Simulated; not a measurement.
# Yb4Ge8Li4, a composed functional +U: a self-consistent calculation at fixed positions

Program: an electronic-structure code (development build), plane waves with its own PAW datasets. The cell is strained, with displaced atoms. It was generated, and needn't be a real material.

## Input

Lengths are in Å, energies in eV and positions fractional. Keys for the starting density, mixing and convergence are left out.

```yaml
crystal:
  lattice:
    - [7.777275, -0.01815, -0.075887]
    - [-0.008876, 3.871144, 0.04326]
    - [-0.100597, 0.117264, 10.126524]
  atoms:
    - { symbol: Yb, position: [0.156063, 0.237174, 0.362514] }
    - { symbol: Yb, position: [0.357044, 0.749383, 0.866505] }
    - { symbol: Yb, position: [0.623914, 0.223017, 0.137715] }
    - { symbol: Yb, position: [0.857381, 0.757398, 0.657741] }
    - { symbol: Ge, position: [0.136972, 0.231052, 0.673373] }
    - { symbol: Ge, position: [0.327846, 0.722739, 0.175214] }
    - { symbol: Ge, position: [0.652135, 0.271155, 0.803122] }
    - { symbol: Ge, position: [0.843502, 0.772577, 0.332353] }
    - { symbol: Ge, position: [0.236662, 0.258412, 0.055983] }
    - { symbol: Ge, position: [0.268176, 0.74303, 0.564364] }
    - { symbol: Ge, position: [0.732853, 0.262154, 0.440016] }
    - { symbol: Ge, position: [0.744767, 0.733669, 0.952215] }
    - { symbol: Li, position: [0.488434, 0.279922, 0.604965] }
    - { symbol: Li, position: [0.024945, 0.777133, 0.107262] }
    - { symbol: Li, position: [0.981281, 0.242095, 0.879787] }
    - { symbol: Li, position: [0.521451, 0.733179, 0.388169] }
kpoints:
  mp_grid: { grid: [3, 5, 2], shift: [0.0, 0.0, 0.0] }
magnetization:
  spin_polarized: false
scf:
  occupations: { method: cold, width: 0.0728 }
hamiltonian:
  pseudopotentials: { kind: paw }
  xc: { exchange: r2scan, correlation: pbesol }
  hubbard:
    projectors: all-electron-ortho-atomic
    sites: [{ species: Yb, l: f, u_eff: 3.1 }]
basis:
  ecutwfc: 500
```

## Result

- Free energy: -90565.5829 eV per cell, -5660.3489 eV per atom (its zero depends on the PAW datasets)
- Energy extrapolated to zero smearing: -90565.5829 eV per cell
- Valence electrons: 220
- k-points at the start of the run: 16
- Spin: not polarised

Electrons near each atom are the smooth valence density's integral over a sphere (radii in Å: Yb 1.40, Ge 1.40, Li 1.40). The spheres may overlap, only waves up to 11 Å⁻¹ are summed, and the values aren't ionic charges.

| Atom | Electrons |
|---|---|
| Yb 1 | 22.12 |
| Yb 2 | 22.14 |
| Yb 3 | 22.11 |
| Yb 4 | 22.13 |
| Ge 5 | 13.18 |
| Ge 6 | 13.28 |
| Ge 7 | 13.16 |
| Ge 8 | 13.14 |
| Ge 9 | 13.29 |
| Ge 10 | 13.19 |
| Ge 11 | 13.23 |
| Ge 12 | 13.12 |
| Li 13 | 3.00 |
| Li 14 | 2.94 |
| Li 15 | 2.93 |
| Li 16 | 2.95 |

Eigenvalues of the Hubbard occupation matrices (for one spin):

- Yb 1 4f: 0.97 0.98 0.99 0.99 0.99 0.99 0.99
- Yb 2 4f: 0.97 0.98 0.98 0.99 0.99 0.99 0.99
- Yb 3 4f: 0.97 0.98 0.99 0.99 0.99 0.99 0.99
- Yb 4 4f: 0.97 0.98 0.98 0.99 0.99 0.99 0.99

Long-wave Fourier components of the smooth valence density, as its integral over the cell times exp(-iG·r), in electrons:

| h k l | d, Å | Re | Im |
|---|---|---|---|
| 0 0 1 | 10.123 | 0.85 | 2.09 |
| 1 0 0 | 7.776 | -3.62 | -2.68 |
| 1 0 -1 | 6.226 | -31.2 | -4.72 |
| 1 0 1 | 6.109 | -39.7 | 1.55 |
| 0 0 2 | 5.062 | -8.54 | -1.56 |
| 1 0 -2 | 4.281 | -2.18 | -4.36 |
| 1 0 2 | 4.205 | -5.53 | -4.18 |
| 2 0 0 | 3.888 | -66.0 | -4.37 |
| 0 1 0 | 3.870 | 1.79 | 0.21 |
| 2 0 -1 | 3.654 | 25.1 | -3.58 |
| 0 1 1 | 3.643 | -29.0 | 0.73 |
| 2 0 1 | 3.606 | -20.8 | 2.77 |
| 0 1 -1 | 3.588 | 25.5 | 6.61 |
| 1 -1 0 | 3.471 | 4.94 | 0.09 |

This state isn't known to be the ground state.
